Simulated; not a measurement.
# Cr16Ti8, revPBE +U: a self-consistent calculation at fixed positions

Program: an electronic-structure code (development build), plane waves with its own PAW datasets. The cell is a slab in vacuum. It was generated, and needn't be a real material.

## Input

Lengths are in Å, energies in eV and positions fractional. Keys for the starting density, mixing and convergence are left out.

```yaml
crystal:
  lattice:
    - [7.886801, 0.0, 0.0]
    - [-0.004579, 4.859158, 0.0]
    - [0.0, 0.0, 25.22079716]
  atoms:
    - { symbol: Cr, position: [0.252731, 0.366286, 0.49573383] }
    - { symbol: Cr, position: [0.263969, 0.88338, 0.65444421] }
    - { symbol: Cr, position: [0.74228, 0.147356, 0.33928763] }
    - { symbol: Cr, position: [0.762439, 0.668269, 0.5131311] }
    - { symbol: Cr, position: [0.260785, 0.140502, 0.39693415] }
    - { symbol: Cr, position: [0.275299, 0.589281, 0.56610371] }
    - { symbol: Cr, position: [0.737553, 0.883281, 0.43004263] }
    - { symbol: Cr, position: [0.735082, 0.401691, 0.58872376] }
    - { symbol: Cr, position: [0.243912, 0.61224, 0.40450002] }
    - { symbol: Cr, position: [0.244974, 0.157422, 0.57471699] }
    - { symbol: Cr, position: [0.763424, 0.581901, 0.33702345] }
    - { symbol: Cr, position: [0.720759, 0.155115, 0.50487762] }
    - { symbol: Cr, position: [0.99284, 0.925415, 0.36066847] }
    - { symbol: Cr, position: [2.0e-06, 0.376464, 0.55422304] }
    - { symbol: Cr, position: [0.504436, 0.810384, 0.37140854] }
    - { symbol: Cr, position: [0.51551, 0.368396, 0.53711755] }
    - { symbol: Ti, position: [0.064442, 0.872971, 0.48422928] }
    - { symbol: Ti, position: [0.042408, 0.360605, 0.66297655] }
    - { symbol: Ti, position: [0.531449, 0.368036, 0.42906391] }
    - { symbol: Ti, position: [0.554373, 0.891091, 0.58483881] }
    - { symbol: Ti, position: [0.447226, 0.873204, 0.47921258] }
    - { symbol: Ti, position: [0.429931, 0.318509, 0.63945327] }
    - { symbol: Ti, position: [0.961024, 0.388362, 0.42630458] }
    - { symbol: Ti, position: [0.917467, 0.846742, 0.60503009] }
kpoints:
  mp_grid: { grid: [3, 4, 1], shift: [0.5, 0.0, 0.0] }
magnetization:
  spin_polarized: false
scf:
  occupations: { method: cold, width: 0.0838 }
  lower_state_search: "off"
hamiltonian:
  pseudopotentials: { kind: paw }
  xc: revpbe
  hubbard:
    projectors: all-electron-ortho-atomic
    sites:
      - { species: Cr, l: d, u_eff: 4.87 }
      - { species: Ti, l: d, u_eff: 5.7 }
efield:
  axis: 3
  dipole_correction: true
  amplitude: 0.222
basis:
  ecutwfc: 420
```

## Result

- Free energy: -73968.6571 eV per cell, -3082.0274 eV per atom (its zero depends on the PAW datasets)
- Energy extrapolated to zero smearing: -73968.6635 eV per cell
- Valence electrons: 320
- k-points at the start of the run: 7
- Spin: not polarised

Electrons near each atom are the smooth valence density's integral over a sphere (radii in Å: Cr 1.40, Ti 1.40). The spheres may overlap, only waves up to 11 Å⁻¹ are summed, and the values aren't ionic charges.

| Atom | Electrons |
|---|---|
| Cr 1 | 14.26 |
| Cr 2 | 13.35 |
| Cr 3 | 13.56 |
| Cr 4 | 14.01 |
| Cr 5 | 13.56 |
| Cr 6 | 14.41 |
| Cr 7 | 13.85 |
| Cr 8 | 14.07 |
| Cr 9 | 13.74 |
| Cr 10 | 14.40 |
| Cr 11 | 13.53 |
| Cr 12 | 14.27 |
| Cr 13 | 13.37 |
| Cr 14 | 13.93 |
| Cr 15 | 13.55 |
| Cr 16 | 14.65 |
| Ti 17 | 10.77 |
| Ti 18 | 10.52 |
| Ti 19 | 11.00 |
| Ti 20 | 11.01 |
| Ti 21 | 10.99 |
| Ti 22 | 11.02 |
| Ti 23 | 10.76 |
| Ti 24 | 10.70 |

Eigenvalues of the Hubbard occupation matrices (for one spin):

- Cr 1 3d: 0.30 0.40 0.42 0.74 0.80
- Cr 2 3d: 0.06 0.09 0.82 0.84 0.86
- Cr 3 3d: 0.08 0.18 0.46 0.88 0.92
- Cr 4 3d: 0.25 0.38 0.55 0.71 0.79
- Cr 5 3d: 0.12 0.26 0.47 0.86 0.89
- Cr 6 3d: 0.35 0.42 0.57 0.65 0.73
- Cr 7 3d: 0.21 0.36 0.59 0.72 0.79
- Cr 8 3d: 0.20 0.34 0.63 0.74 0.79
- Cr 9 3d: 0.15 0.23 0.66 0.79 0.83
- Cr 10 3d: 0.34 0.42 0.48 0.69 0.76
- Cr 11 3d: 0.05 0.15 0.71 0.81 0.90
- Cr 12 3d: 0.31 0.50 0.55 0.64 0.69
- Cr 13 3d: 0.08 0.11 0.66 0.84 0.90
- Cr 14 3d: 0.14 0.36 0.62 0.72 0.83
- Cr 15 3d: 0.10 0.18 0.59 0.84 0.89
- Cr 16 3d: 0.39 0.43 0.54 0.67 0.72
- Ti 17 3d: 0.09 0.13 0.15 0.21 0.72
- Ti 18 3d: 0.04 0.06 0.07 0.11 0.92
- Ti 19 3d: 0.14 0.14 0.16 0.24 0.65
- Ti 20 3d: 0.08 0.15 0.17 0.24 0.69
- Ti 21 3d: 0.20 0.23 0.27 0.30 0.33
- Ti 22 3d: 0.09 0.11 0.15 0.17 0.80
- Ti 23 3d: 0.10 0.12 0.13 0.18 0.75
- Ti 24 3d: 0.05 0.09 0.12 0.19 0.82

Long-wave Fourier components of the smooth valence density, as its integral over the cell times exp(-iG·r), in electrons:

| h k l | d, Å | Re | Im |
|---|---|---|---|
| 0 0 1 | 25.221 | -260 | -7.40 |
| 0 0 2 | 12.610 | 122 | 5.14 |
| 0 0 3 | 8.407 | 3.66 | 7.89 |
| 1 0 0 | 7.887 | -7.20 | 0.47 |
| 1 0 1 | 7.527 | 37.5 | 2.37 |
| 1 0 -1 | 7.527 | -18.5 | 0.38 |
| 1 0 2 | 6.687 | -39.0 | -3.59 |
| 1 0 -2 | 6.687 | 13.1 | -2.91 |
| 0 0 4 | 6.305 | -53.8 | -23.5 |
| 1 0 3 | 5.752 | 7.35 | -2.29 |
| 1 0 -3 | 5.752 | 15.4 | 0.25 |
| 0 0 5 | 5.044 | 33.8 | 31.2 |
| 1 0 4 | 4.925 | 27.3 | 13.3 |
| 1 0 -4 | 4.925 | -34.5 | 9.84 |

A later search on this cell and these settings reached a lower state, so the state above isn't the ground state.
